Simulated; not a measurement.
# La2Ge4Rh2F, r2SCAN: a self-consistent calculation at fixed positions

Program: an electronic-structure code (development build), plane waves with its own PAW datasets. The cell is a known structure type with other elements put in, at an estimated volume. It was generated, and needn't be a real material.

## Input

Lengths are in Å, energies in eV and positions fractional. Keys for the starting density, mixing and convergence are left out.

```yaml
crystal:
  lattice:
    - [4.13053, 0.0, 0.0]
    - [2.065265, -10.493889, 0.0]
    - [0.0, 0.0, -4.353882]
  atoms:
    - { symbol: La, position: [0.16537, 0.66926, 0.0] }
    - { symbol: La, position: [0.83463, 0.33074, 0.0] }
    - { symbol: Ge, position: [0.05651, 0.88698, 0.5] }
    - { symbol: Ge, position: [0.94349, 0.11302, 0.5] }
    - { symbol: Ge, position: [0.4433, 0.1134, 0.0] }
    - { symbol: Ge, position: [0.5567, 0.8866, 0.0] }
    - { symbol: Rh, position: [0.28647, 0.42706, 0.5] }
    - { symbol: Rh, position: [0.71353, 0.57294, 0.5] }
    - { symbol: F, position: [0.0, 0.0, 0.0] }
kpoints:
  mp_grid: { grid: [5, 2, 4], shift: [0.0, 0.5, 0.5] }
magnetization:
  spin_polarized: false
scf:
  occupations: { method: fermi_dirac }
  lower_state_search: "off"
hamiltonian:
  pseudopotentials: { kind: paw }
  xc: r2scan
basis:
  ecutwfc: 500
```

## Result

- Free energy: -43379.9411 eV per cell, -4819.9935 eV per atom (its zero depends on the PAW datasets)
- Energy extrapolated to zero smearing: -43379.8222 eV per cell
- Valence electrons: 119
- k-points at the start of the run: 10
- Spin: not polarised

Electrons near each atom are the smooth valence density's integral over a sphere (radii in Å: La 1.40, Ge 1.40, Rh 1.40, F 0.96). The spheres may overlap, only waves up to 11 Å⁻¹ are summed, and the values aren't ionic charges.

| Atom | Electrons |
|---|---|
| La 1 | 8.26 |
| La 2 | 8.26 |
| Ge 3 | 12.89 |
| Ge 4 | 12.89 |
| Ge 5 | 12.92 |
| Ge 6 | 12.92 |
| Rh 7 | 16.21 |
| Rh 8 | 16.21 |
| F 9 | 6.75 |

Long-wave Fourier components of the smooth valence density, as its integral over the cell times exp(-iG·r), in electrons:

| h k l | d, Å | Re | Im |
|---|---|---|---|
| 0 1 0 | 10.494 | 8.72 | 0.00 |
| 0 2 0 | 5.247 | 23.3 | 0.00 |
| 0 0 1 | 4.354 | -8.08 | 0.00 |
| 1 0 0 | 4.053 | 6.16 | 0.00 |
| 1 1 0 | 4.053 | 6.16 | 0.00 |
| 0 1 1 | 4.021 | 23.6 | 0.00 |
| 0 1 -1 | 4.021 | 23.6 | 0.00 |
| 1 2 0 | 3.557 | 11.1 | 0.00 |
| 1 -1 0 | 3.557 | 11.1 | 0.00 |
| 0 3 0 | 3.498 | -11.5 | 0.00 |
| 0 2 1 | 3.351 | -13.7 | 0.00 |
| 0 2 -1 | 3.351 | -13.7 | 0.00 |
| 1 0 1 | 2.966 | -21.8 | 0.00 |
| 1 0 -1 | 2.966 | -21.8 | 0.00 |

This state isn't known to be the ground state.
